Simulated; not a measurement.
# Sn3Rh3Er3, PBE +U: a self-consistent calculation at fixed positions

Program: an electronic-structure code (development build), plane waves with its own PAW datasets. The cell matches entry 7222607 of the Crystallography Open Database, at 1.010 times its volume per atom.

## Input

Lengths are in Å, energies in eV and positions fractional. Keys for the starting density, mixing and convergence are left out.

```yaml
crystal:
  lattice:
    - [7.55850269, 0.0, 0.0]
    - [-3.77925134, 6.54585598, 0.0]
    - [0.0, 0.0, 3.73419934]
  atoms:
    - { symbol: Sn, position: [0.2642, 0.0, 0.5] }
    - { symbol: Sn, position: [0.7358, 0.7358, 0.5] }
    - { symbol: Sn, position: [0.0, 0.2642, 0.5] }
    - { symbol: Rh, position: [0.6667, 0.3333, 0.5], spin: 1.0 }
    - { symbol: Rh, position: [0.3333, 0.6667, 0.5], spin: -1.0 }
    - { symbol: Er, position: [0.59722, 0.0, 0.0], spin: 3.0 }
    - { symbol: Er, position: [0.40278, 0.40278, 0.0], spin: -3.0 }
    - { symbol: Er, position: [0.0, 0.59722, 0.0], spin: 3.0 }
    - { symbol: Rh, position: [0.0, 0.0, 0.0], spin: -1.0 }
kpoints:
  mp_grid: { grid: [3, 3, 5], shift: [0.0, 0.0, 0.5] }
magnetization:
  spin_polarized: true
scf:
  occupations: { method: fermi_dirac }
hamiltonian:
  pseudopotentials: { kind: paw }
  xc: pbe
  hubbard:
    projectors: all-electron-ortho-atomic
    sites: [{ species: Er, l: f, u_eff: 3.71 }]
basis:
  ecutwfc: 420
```

## Result

- Free energy: -73548.8466 eV per cell, -8172.0941 eV per atom (its zero depends on the PAW datasets)
- Energy extrapolated to zero smearing: -73548.7325 eV per cell
- Valence electrons: 159
- k-points at the start of the run: 15
- Spin: collinear
- Total spin moment of the cell: about 3.0 μB

Electrons near each atom are the smooth valence density's integral over a sphere (radii in Å: Sn 1.40, Rh 1.40, Er 1.40). The spheres may overlap, only waves up to 11 Å⁻¹ are summed, and the values aren't ionic charges. The spin moments are the program's own, from other spheres that don't overlap.

| Atom | Electrons | Spin moment, μB |
|---|---|---|
| Sn 1 | 12.42 | 0.00 |
| Sn 2 | 12.42 | 0.00 |
| Sn 3 | 12.42 | 0.00 |
| Rh 4 | 16.32 | 0.00 |
| Rh 5 | 16.32 | 0.00 |
| Er 6 | 19.91 | 2.92 |
| Er 7 | 19.91 | -2.92 |
| Er 8 | 19.91 | 2.92 |
| Rh 9 | 16.42 | 0.00 |

Long-wave Fourier components of the smooth valence density, as its integral over the cell times exp(-iG·r), in electrons:

| h k l | d, Å | Re | Im |
|---|---|---|---|
| 0 1 0 | 6.546 | -2.54 | 0.00 |
| 1 0 0 | 6.546 | -2.54 | 0.00 |
| 1 -1 0 | 6.546 | -2.56 | 0.00 |
| 1 1 0 | 3.779 | 5.40 | 13.2 |
| 1 -2 0 | 3.779 | 5.41 | 13.2 |
| 2 -1 0 | 3.779 | 5.41 | -13.2 |
| 0 0 1 | 3.734 | 7.40 | 0.00 |
| 0 2 0 | 3.273 | 17.0 | 0.00 |
| 2 0 0 | 3.273 | 17.1 | 0.00 |
| 2 -2 0 | 3.273 | 17.1 | 0.00 |
| 0 1 1 | 3.244 | 6.16 | 0.00 |
| 0 1 -1 | 3.244 | 6.16 | 0.00 |
| 1 0 1 | 3.244 | 6.16 | 0.00 |
| 1 0 -1 | 3.244 | 6.16 | 0.00 |

This state isn't known to be the ground state. An open f shell has many self-consistent states, and a run often ends in a higher one.
